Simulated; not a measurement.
# CrF6K2Na, r2SCAN +U: a self-consistent calculation at fixed positions

Program: an electronic-structure code (development build), plane waves with its own PAW datasets. The cell matches entry 1518171 of the Crystallography Open Database, at 0.965 times its volume per atom.

## Input

Lengths are in Å, energies in eV and positions fractional. Keys for the starting density, mixing and convergence are left out.

```yaml
crystal:
  lattice:
    - [0.0, 4.08918237, 4.08918237]
    - [4.08918237, 0.0, 4.08918237]
    - [4.08918237, 4.08918237, 0.0]
  atoms:
    - { symbol: Cr, position: [0.0, 0.0, 0.0] }
    - { symbol: F, position: [0.7707, 0.2293, 0.2293] }
    - { symbol: F, position: [0.2293, 0.7707, 0.2293] }
    - { symbol: F, position: [0.2293, 0.7707, 0.7707] }
    - { symbol: F, position: [0.7707, 0.2293, 0.7707] }
    - { symbol: F, position: [0.2293, 0.2293, 0.7707] }
    - { symbol: F, position: [0.7707, 0.7707, 0.2293] }
    - { symbol: K, position: [0.25, 0.25, 0.25] }
    - { symbol: K, position: [0.75, 0.75, 0.75] }
    - { symbol: Na, position: [0.5, 0.5, 0.5] }
kpoints:
  mp_grid: { grid: [4, 4, 4], shift: [0.0, 0.0, 0.0] }
magnetization:
  spin_polarized: true
scf:
  occupations: { method: fermi_dirac }
hamiltonian:
  pseudopotentials: { kind: paw }
  xc: r2scan
  hubbard:
    projectors: all-electron-ortho-atomic
    sites: [{ species: Cr, l: d, u_eff: 6.38 }]
basis:
  ecutwfc: 500
```

## Result

- Free energy: -12825.9443 eV per cell, -1282.5944 eV per atom (its zero depends on the PAW datasets)
- Energy extrapolated to zero smearing: -12825.9443 eV per cell
- Valence electrons: 83
- k-points at the start of the run: 8
- Spin: collinear
- Total spin moment of the cell: about 3.0 μB

Electrons near each atom are the smooth valence density's integral over a sphere (radii in Å: Cr 1.40, F 0.96, K 1.40, Na 1.40). The spheres may overlap, only waves up to 11 Å⁻¹ are summed, and the values aren't ionic charges. The spin moments are the program's own, from other spheres that don't overlap.

| Atom | Electrons | Spin moment, μB |
|---|---|---|
| Cr 1 | 14.63 | 2.40 |
| F 2 | 6.79 | 0.00 |
| F 3 | 6.79 | 0.00 |
| F 4 | 6.79 | 0.00 |
| F 5 | 6.79 | 0.00 |
| F 6 | 6.79 | 0.00 |
| F 7 | 6.79 | 0.00 |
| K 8 | 7.82 | 0.00 |
| K 9 | 7.82 | 0.00 |
| Na 10 | 8.57 | 0.00 |

Eigenvalues of the Hubbard occupation matrices (spin up; spin down):

- Cr 1 3d: 0.23 0.23 0.98 0.98 0.98; 0.07 0.07 0.07 0.18 0.18

Long-wave Fourier components of the smooth valence density, as its integral over the cell times exp(-iG·r), in electrons:

| h k l | d, Å | Re | Im |
|---|---|---|---|
| 0 0 1 | 4.722 | 8.63 | 0.00 |
| 0 1 0 | 4.722 | 8.63 | 0.00 |
| 1 0 0 | 4.722 | 8.63 | 0.00 |
| 1 1 1 | 4.722 | 8.63 | 0.00 |
| 0 1 1 | 4.089 | 18.4 | 0.00 |
| 1 0 1 | 4.089 | 18.4 | 0.00 |
| 1 1 0 | 4.089 | 18.4 | 0.00 |
| 1 2 1 | 2.892 | 15.1 | 0.00 |
| 2 1 1 | 2.892 | 15.1 | 0.00 |
| 0 1 -1 | 2.892 | 15.1 | 0.00 |
| 1 0 -1 | 2.892 | 15.1 | 0.00 |
| 1 1 2 | 2.892 | 15.1 | 0.00 |
| 1 -1 0 | 2.892 | 15.1 | 0.00 |
| 0 1 2 | 2.466 | 0.70 | 0.00 |

This state isn't known to be the ground state.
